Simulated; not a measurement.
# Ba2Fe4S6, r2SCAN +U: a self-consistent calculation at fixed positions

Program: an electronic-structure code (development build), plane waves with its own PAW datasets. The cell matches entry 1527523 of the Crystallography Open Database, at 1.036 times its volume per atom.

## Input

Lengths are in Å, energies in eV and positions fractional. Keys for the starting density, mixing and convergence are left out.

```yaml
crystal:
  lattice:
    - [4.444237, 5.676541, 0.0]
    - [4.444237, -5.676541, 0.0]
    - [0.0, 0.0, -5.349175]
  atoms:
    - { symbol: Ba, position: [0.6859, 0.3141, 0.75] }
    - { symbol: Ba, position: [0.3141, 0.6859, 0.25] }
    - { symbol: Fe, position: [0.8464, 0.8464, 0.0] }
    - { symbol: Fe, position: [0.1536, 0.1536, 0.5] }
    - { symbol: Fe, position: [0.1536, 0.1536, 0.0] }
    - { symbol: Fe, position: [0.8464, 0.8464, 0.5] }
    - { symbol: S, position: [0.5842, 0.8306, 0.75] }
    - { symbol: S, position: [0.4158, 0.1694, 0.25] }
    - { symbol: S, position: [0.8306, 0.5842, 0.25] }
    - { symbol: S, position: [0.1694, 0.4158, 0.75] }
    - { symbol: S, position: [0.1147, 0.8853, 0.75] }
    - { symbol: S, position: [0.8853, 0.1147, 0.25] }
kpoints:
  mp_grid: { grid: [3, 3, 4], shift: [0.0, 0.0, 0.0] }
magnetization:
  spin_polarized: false
scf:
  occupations: { method: fermi_dirac }
  lower_state_search: "off"
hamiltonian:
  pseudopotentials: { kind: paw }
  xc: r2scan
  hubbard:
    projectors: all-electron-ortho-atomic
    sites: [{ species: Fe, l: d, u: 7.52, j: 0.45 }]
basis:
  ecutwfc: 500
```

## Result

- Free energy: -35299.0705 eV per cell, -2941.5892 eV per atom (its zero depends on the PAW datasets)
- Energy extrapolated to zero smearing: -35299.0698 eV per cell
- Valence electrons: 120
- k-points at the start of the run: 12
- Spin: not polarised

Electrons near each atom are the smooth valence density's integral over a sphere (radii in Å: Ba 1.40, Fe 1.40, S 1.32). The spheres may overlap, only waves up to 11 Å⁻¹ are summed, and the values aren't ionic charges.

| Atom | Electrons |
|---|---|
| Ba 1 | 7.28 |
| Ba 2 | 7.28 |
| Fe 3 | 15.75 |
| Fe 4 | 15.75 |
| Fe 5 | 15.75 |
| Fe 6 | 15.75 |
| S 7 | 5.45 |
| S 8 | 5.45 |
| S 9 | 5.45 |
| S 10 | 5.45 |
| S 11 | 5.62 |
| S 12 | 5.62 |

Eigenvalues of the Hubbard occupation matrices (for one spin):

- Fe 3 3d: 0.14 0.18 0.98 0.98 0.99
- Fe 4 3d: 0.14 0.18 0.98 0.98 0.99
- Fe 5 3d: 0.14 0.18 0.98 0.98 0.99
- Fe 6 3d: 0.14 0.18 0.98 0.98 0.99

Long-wave Fourier components of the smooth valence density, as its integral over the cell times exp(-iG·r), in electrons:

| h k l | d, Å | Re | Im |
|---|---|---|---|
| 0 1 0 | 6.999 | 31.3 | 0.00 |
| 1 0 0 | 6.999 | 31.3 | 0.00 |
| 1 -1 0 | 5.676 | 49.0 | 0.00 |
| 1 1 0 | 4.444 | -14.0 | 0.00 |
| 0 1 1 | 4.250 | 1.62 | 0.00 |
| 0 1 -1 | 4.250 | -1.62 | 0.00 |
| 1 0 1 | 4.250 | -1.62 | 0.00 |
| 1 0 -1 | 4.250 | 1.62 | 0.00 |
| 1 -1 1 | 3.893 | -0.69 | 0.00 |
| 1 -1 -1 | 3.893 | 0.69 | 0.00 |
| 0 2 0 | 3.499 | -22.8 | 0.00 |
| 2 0 0 | 3.499 | -22.8 | 0.00 |
| 1 -2 0 | 3.482 | 34.6 | 0.00 |
| 2 -1 0 | 3.482 | 34.6 | 0.00 |

A later search on this cell and these settings reached a state 79 meV per atom lower, so the state above isn't the ground state.
